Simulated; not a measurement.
# Cr2CaTeO6, revPBE: a self-consistent calculation at fixed positions

Program: an electronic-structure code (development build), plane waves with its own PAW datasets. The cell is a slab in vacuum. It was generated, and needn't be a real material.

## Input

Lengths are in Å, energies in eV and positions fractional. Keys for the starting density, mixing and convergence are left out.

```yaml
crystal:
  lattice:
    - [5.380634, 0.0, 0.0]
    - [2.626009, -4.722592, 0.0]
    - [0.0, 0.0, 20.2312005]
  atoms:
    - { symbol: Cr, position: [0.301092, 0.297647, 0.42014314] }
    - { symbol: Cr, position: [0.975815, 0.949104, 0.52656322] }
    - { symbol: Ca, position: [0.293821, 0.296801, 0.57985687] }
    - { symbol: Te, position: [0.632482, 0.619666, 0.47329326] }
    - { symbol: O, position: [0.782561, 0.314913, 0.4218891] }
    - { symbol: O, position: [0.479072, 0.465464, 0.52269577] }
    - { symbol: O, position: [0.471736, 0.936024, 0.5233026] }
    - { symbol: O, position: [0.795376, 0.765687, 0.42485988] }
    - { symbol: O, position: [0.314499, 0.777607, 0.42445161] }
    - { symbol: O, position: [0.946282, 0.464338, 0.52723067] }
kpoints:
  mp_grid: { grid: [4, 4, 1], shift: [0.5, 0.0, 0.0] }
magnetization:
  spin_polarized: false
scf:
  occupations: { method: fermi_dirac, width: 0.0294 }
  lower_state_search: "off"
hamiltonian:
  pseudopotentials: { kind: paw }
  xc: revpbe
efield:
  axis: 3
  dipole_correction: true
basis:
  ecutwfc: 420
```

## Result

- Free energy: -18963.2351 eV per cell, -1896.3235 eV per atom (its zero depends on the PAW datasets)
- Energy extrapolated to zero smearing: -18963.1816 eV per cell
- Valence electrons: 90
- k-points at the start of the run: 8
- Spin: not polarised

Electrons near each atom are the smooth valence density's integral over a sphere (radii in Å: Cr 1.40, Ca 1.40, Te 1.40, O 0.95). The spheres may overlap, only waves up to 11 Å⁻¹ are summed, and the values aren't ionic charges.

| Atom | Electrons |
|---|---|
| Cr 1 | 12.40 |
| Cr 2 | 12.54 |
| Ca 3 | 9.18 |
| Te 4 | 17.31 |
| O 5 | 5.73 |
| O 6 | 5.91 |
| O 7 | 5.84 |
| O 8 | 5.77 |
| O 9 | 5.72 |
| O 10 | 5.84 |

Long-wave Fourier components of the smooth valence density, as its integral over the cell times exp(-iG·r), in electrons:

| h k l | d, Å | Re | Im |
|---|---|---|---|
| 0 0 1 | 20.231 | -83.5 | -7.88 |
| 0 0 2 | 10.116 | 66.0 | 13.2 |
| 0 0 3 | 6.744 | -42.4 | -14.0 |
| 0 0 4 | 5.058 | 18.7 | 9.95 |
| 0 1 0 | 4.723 | -9.70 | -0.43 |
| 1 0 0 | 4.702 | -7.42 | -1.48 |
| 1 1 0 | 4.648 | -5.34 | -4.36 |
| 0 1 1 | 4.599 | 10.5 | 2.33 |
| 0 1 -1 | 4.599 | 7.21 | -4.18 |
| 1 0 1 | 4.580 | 8.82 | 3.23 |
| 1 0 -1 | 4.580 | 4.72 | -2.91 |
| 1 1 1 | 4.530 | 1.21 | 5.45 |
| 1 1 -1 | 4.530 | 6.89 | 4.44 |
| 0 1 2 | 4.279 | -9.43 | -1.51 |

This state isn't known to be the ground state.
